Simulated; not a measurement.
# Ba3In2Cl2O5, PBE: a self-consistent calculation at fixed positions

Program: an electronic-structure code (development build), plane waves with its own PAW datasets. The cell is strained, with displaced atoms. It was generated, and needn't be a real material.

## Input

Lengths are in Å, energies in eV and positions fractional. Keys for the starting density, mixing and convergence are left out.

```yaml
crystal:
  lattice:
    - [-0.051246, 4.296783, -0.03712]
    - [4.21031, -0.051246, -0.056885]
    - [2.24692, 2.231996, -12.464111]
  atoms:
    - { symbol: Ba, position: [0.499731, 0.460406, 0.007635] }
    - { symbol: Ba, position: [0.35143, 0.307652, 0.324325] }
    - { symbol: Ba, position: [0.669499, 0.64573, 0.67298] }
    - { symbol: In, position: [0.074253, 0.104648, 0.834866] }
    - { symbol: In, position: [0.923519, 0.915871, 0.154926] }
    - { symbol: Cl, position: [0.195469, 0.210703, 0.588164] }
    - { symbol: Cl, position: [0.810267, 0.798547, 0.406937] }
    - { symbol: O, position: [0.609924, 0.070982, 0.799378] }
    - { symbol: O, position: [0.107033, 0.574136, 0.808975] }
    - { symbol: O, position: [0.413941, 0.90183, 0.189545] }
    - { symbol: O, position: [0.905581, 0.391216, 0.195537] }
    - { symbol: O, position: [0.001029, 0.962571, 0.997644] }
kpoints:
  mp_grid: { grid: [4, 4, 2], shift: [0.0, 0.0, 0.5] }
magnetization:
  spin_polarized: false
scf:
  occupations: { method: fermi_dirac }
  lower_state_search: "off"
hamiltonian:
  pseudopotentials: { kind: paw }
  xc: pbe
basis:
  ecutwfc: 420
```

## Result

- Free energy: -34053.6924 eV per cell, -2837.8077 eV per atom (its zero depends on the PAW datasets)
- Energy extrapolated to zero smearing: -34053.6924 eV per cell
- Valence electrons: 100
- k-points at the start of the run: 16
- Spin: not polarised

Electrons near each atom are the smooth valence density's integral over a sphere (radii in Å: Ba 1.40, In 1.40, Cl 1.28, O 0.95). The spheres may overlap, only waves up to 11 Å⁻¹ are summed, and the values aren't ionic charges.

| Atom | Electrons |
|---|---|
| Ba 1 | 7.33 |
| Ba 2 | 7.42 |
| Ba 3 | 7.42 |
| In 4 | 11.82 |
| In 5 | 11.77 |
| Cl 6 | 6.26 |
| Cl 7 | 6.26 |
| O 8 | 5.64 |
| O 9 | 5.68 |
| O 10 | 5.64 |
| O 11 | 5.65 |
| O 12 | 5.73 |

Long-wave Fourier components of the smooth valence density, as its integral over the cell times exp(-iG·r), in electrons:

| h k l | d, Å | Re | Im |
|---|---|---|---|
| 0 0 1 | 12.412 | 16.8 | -0.08 |
| 0 0 2 | 6.206 | -17.5 | -1.49 |
| 1 0 1 | 4.245 | 12.7 | 1.11 |
| 1 0 0 | 4.220 | 14.1 | 0.73 |
| 0 1 1 | 4.168 | 13.5 | -1.13 |
| 0 0 3 | 4.137 | -14.2 | -2.55 |
| 0 1 0 | 4.130 | 13.1 | -2.13 |
| 1 0 2 | 3.841 | 4.71 | 0.20 |
| 0 1 2 | 3.793 | 4.91 | 1.89 |
| 1 0 -1 | 3.785 | 4.24 | -1.11 |
| 0 1 -1 | 3.710 | 3.03 | 1.60 |
| 1 0 3 | 3.278 | -7.74 | 0.81 |
| 0 1 3 | 3.254 | -6.14 | -1.00 |
| 1 0 -2 | 3.220 | -6.79 | -1.24 |

This state isn't known to be the ground state.
